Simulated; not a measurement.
# O2S2La2Cu2, r2SCAN: a self-consistent calculation at fixed positions

Program: an electronic-structure code (development build), plane waves with its own PAW datasets. The cell is strained, with displaced atoms. It was generated, and needn't be a real material.

## Input

Lengths are in Å, energies in eV and positions fractional. Keys for the starting density, mixing and convergence are left out.

```yaml
crystal:
  lattice:
    - [3.954328, 0.020677, 0.021765]
    - [0.020677, 4.034043, 0.035953]
    - [0.046388, 0.076629, 8.429982]
  atoms:
    - { symbol: O, position: [0.25778, 0.730145, 0.98758] }
    - { symbol: O, position: [0.737064, 0.270997, 0.98646] }
    - { symbol: S, position: [0.250525, 0.225481, 0.666856] }
    - { symbol: S, position: [0.745328, 0.730731, 0.333216] }
    - { symbol: La, position: [0.257737, 0.265005, 0.155514] }
    - { symbol: La, position: [0.771461, 0.76913, 0.848273] }
    - { symbol: Cu, position: [0.253439, 0.755694, 0.486767] }
    - { symbol: Cu, position: [0.717179, 0.265101, 0.502713] }
kpoints:
  mp_grid: { grid: [5, 5, 2], shift: [0.5, 0.0, 0.5] }
magnetization:
  spin_polarized: true
scf:
  occupations: { method: fermi_dirac, width: 0.0395 }
hamiltonian:
  pseudopotentials: { kind: paw }
  xc: r2scan
basis:
  ecutwfc: 500
```

## Result

- Free energy: -28753.1084 eV per cell, -3594.1386 eV per atom (its zero depends on the PAW datasets)
- Energy extrapolated to zero smearing: -28753.1084 eV per cell
- Valence electrons: 84
- k-points at the start of the run: 25
- Spin: collinear, with every site's spin moment under 0.01 μB

Electrons near each atom are the smooth valence density's integral over a sphere (radii in Å: O 0.95, S 1.32, La 1.40, Cu 1.40). The spheres may overlap, only waves up to 11 Å⁻¹ are summed, and the values aren't ionic charges.

| Atom | Electrons |
|---|---|
| O 1 | 5.76 |
| O 2 | 5.75 |
| S 3 | 5.45 |
| S 4 | 5.49 |
| La 5 | 8.21 |
| La 6 | 8.35 |
| Cu 7 | 18.58 |
| Cu 8 | 18.60 |

Long-wave Fourier components of the smooth valence density, as the integral over the cell of the density times exp(-iG·r), in electrons:

| h k l | d, Å | Re | Im |
|---|---|---|---|
| 0 0 1 | 8.429 | -19.4 | -0.33 |
| 0 0 2 | 4.214 | 34.7 | 4.05 |
| 0 1 0 | 4.033 | -2.02 | 0.09 |
| 1 0 0 | 3.954 | -3.97 | -0.38 |
| 0 1 1 | 3.664 | -1.44 | 1.75 |
| 0 1 -1 | 3.613 | 0.72 | -1.49 |
| 1 0 1 | 3.595 | -0.97 | 1.17 |
| 1 0 -1 | 3.565 | 7.38 | -0.40 |
| 0 1 2 | 2.940 | -16.5 | 0.14 |
| 1 0 2 | 2.899 | -12.4 | 0.56 |
| 0 1 -2 | 2.888 | 12.0 | -0.10 |
| 1 0 -2 | 2.868 | 4.45 | -0.51 |
| 1 1 0 | 2.838 | 25.3 | 1.58 |
| 0 0 3 | 2.809 | -21.6 | -0.42 |

This state isn't known to be the ground state.
